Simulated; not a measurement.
# HoCo3B2, PBE: a self-consistent calculation at fixed positions

Program: an electronic-structure code (development build), plane waves with its own PAW datasets. The cell is disordered. It was generated, and needn't be a real material.

## Input

Lengths are in Å, energies in eV and positions fractional. Keys for the starting density, mixing and convergence are left out.

```yaml
crystal:
  lattice:
    - [4.150732, 0.16958, 0.482231]
    - [-0.846859, 4.135992, 0.809499]
    - [-1.054358, -0.415312, 3.824496]
  atoms:
    - { symbol: Ho, position: [0.119756, 0.231099, 0.753827] }
    - { symbol: Co, position: [0.850203, 0.497406, 0.167716] }
    - { symbol: Co, position: [0.494232, 0.087158, 0.336209] }
    - { symbol: Co, position: [0.478894, 0.772439, 0.842202] }
    - { symbol: B, position: [0.999975, 0.935389, 0.278557] }
    - { symbol: B, position: [0.630874, 0.473365, 0.579858] }
kpoints:
  mp_grid: { grid: [5, 4, 5], shift: [0.0, 0.5, 0.0] }
magnetization:
  spin_polarized: false
scf:
  occupations: { method: fermi_dirac }
  lower_state_search: "off"
hamiltonian:
  pseudopotentials: { kind: paw }
  xc: pbe
basis:
  ecutwfc: 420
```

## Result

- Free energy: -27004.2626 eV per cell, -4500.7104 eV per atom (its zero depends on the PAW datasets)
- Energy extrapolated to zero smearing: -27003.8991 eV per cell
- Valence electrons: 78
- k-points at the start of the run: 50
- Spin: not polarised

Electrons near each atom are the smooth valence density's integral over a sphere (radii in Å: Ho 1.40, Co 1.39, B 1.15). The spheres may overlap, only waves up to 11 Å⁻¹ are summed, and the values aren't ionic charges.

| Atom | Electrons |
|---|---|
| Ho 1 | 19.57 |
| Co 2 | 17.28 |
| Co 3 | 17.26 |
| Co 4 | 17.02 |
| B 5 | 2.82 |
| B 6 | 2.98 |

Long-wave Fourier components of the smooth valence density, as its integral over the cell times exp(-iG·r), in electrons:

| h k l | d, Å | Re | Im |
|---|---|---|---|
| 0 1 0 | 4.232 | 1.71 | -9.37 |
| 1 0 0 | 4.103 | -7.62 | -0.50 |
| 0 0 1 | 3.914 | 5.73 | 2.40 |
| 1 -1 0 | 3.134 | -9.05 | 2.16 |
| 1 0 -1 | 3.055 | -14.6 | 1.32 |
| 0 1 1 | 3.052 | -12.0 | 13.0 |
| 1 1 0 | 2.788 | -23.2 | -26.8 |
| 0 1 -1 | 2.723 | -7.05 | 6.47 |
| 1 -1 -1 | 2.713 | 31.1 | -14.9 |
| 1 0 1 | 2.652 | 21.0 | 5.01 |
| 1 1 -1 | 2.293 | -14.1 | -19.1 |
| 1 1 1 | 2.249 | 15.7 | -6.15 |
| 1 -1 1 | 2.245 | -27.9 | 23.4 |
| 0 2 0 | 2.116 | -3.85 | -7.64 |

This state isn't known to be the ground state.
